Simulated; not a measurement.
# Be2O2, r2SCAN: a self-consistent calculation at fixed positions

Program: an electronic-structure code (development build), plane waves with its own PAW datasets. The cell matches entry 9014858 of the Crystallography Open Database, at 0.983 times its volume per atom.

## Input

Lengths are in Å, energies in eV and positions fractional. Keys for the starting density, mixing and convergence are left out.

```yaml
crystal:
  lattice:
    - [2.68315505, 0.0, 0.0]
    - [-1.34157752, 2.32368406, 0.0]
    - [0.0, 0.0, 4.35302951]
  atoms:
    - { symbol: Be, position: [0.33333, 0.66667, 0.0] }
    - { symbol: Be, position: [0.66666, 0.33333, 0.5] }
    - { symbol: O, position: [0.33333, 0.66667, 0.3772] }
    - { symbol: O, position: [0.66666, 0.33333, 0.8772] }
kpoints:
  mp_grid: { grid: [8, 8, 4], shift: [0.0, 0.0, 0.5] }
magnetization:
  spin_polarized: false
scf:
  occupations: { method: fermi_dirac }
  lower_state_search: "off"
hamiltonian:
  pseudopotentials: { kind: paw }
  xc: r2scan
basis:
  ecutwfc: 500
```

## Result

- Free energy: -1330.5498 eV per cell, -332.6374 eV per atom (its zero depends on the PAW datasets)
- Energy extrapolated to zero smearing: -1330.5498 eV per cell
- Valence electrons: 16
- k-points at the start of the run: 20
- Spin: not polarised

Electrons near each atom are the smooth valence density's integral over a sphere (radii in Å: Be 1.31, O 0.95). The spheres may overlap, only waves up to 11 Å⁻¹ are summed, and the values aren't ionic charges.

| Atom | Electrons |
|---|---|
| Be 1 | 4.55 |
| Be 2 | 4.55 |
| O 3 | 5.99 |
| O 4 | 5.99 |

Long-wave Fourier components of the smooth valence density, as its integral over the cell times exp(-iG·r), in electrons:

| h k l | d, Å | Re | Im |
|---|---|---|---|
| 0 1 0 | 2.324 | -3.98 | 0.00 |
| 1 -1 0 | 2.324 | -3.98 | 0.00 |
| 1 0 0 | 2.324 | -3.98 | 0.00 |
| 0 0 2 | 2.176 | 0.53 | 6.97 |
| 0 1 1 | 2.050 | 3.90 | -3.79 |
| 0 1 -1 | 2.050 | -3.90 | -3.79 |
| 1 -1 1 | 2.050 | 3.90 | -3.79 |
| 1 -1 -1 | 2.050 | -3.90 | -3.79 |
| 1 0 1 | 2.050 | -3.90 | 3.79 |
| 1 0 -1 | 2.050 | 3.90 | 3.79 |
| 0 1 2 | 1.589 | -0.06 | -2.06 |
| 0 1 -2 | 1.589 | -0.06 | 2.06 |
| 1 0 2 | 1.589 | -0.06 | -2.06 |
| 1 0 -2 | 1.589 | -0.06 | 2.06 |

This state isn't known to be the ground state.
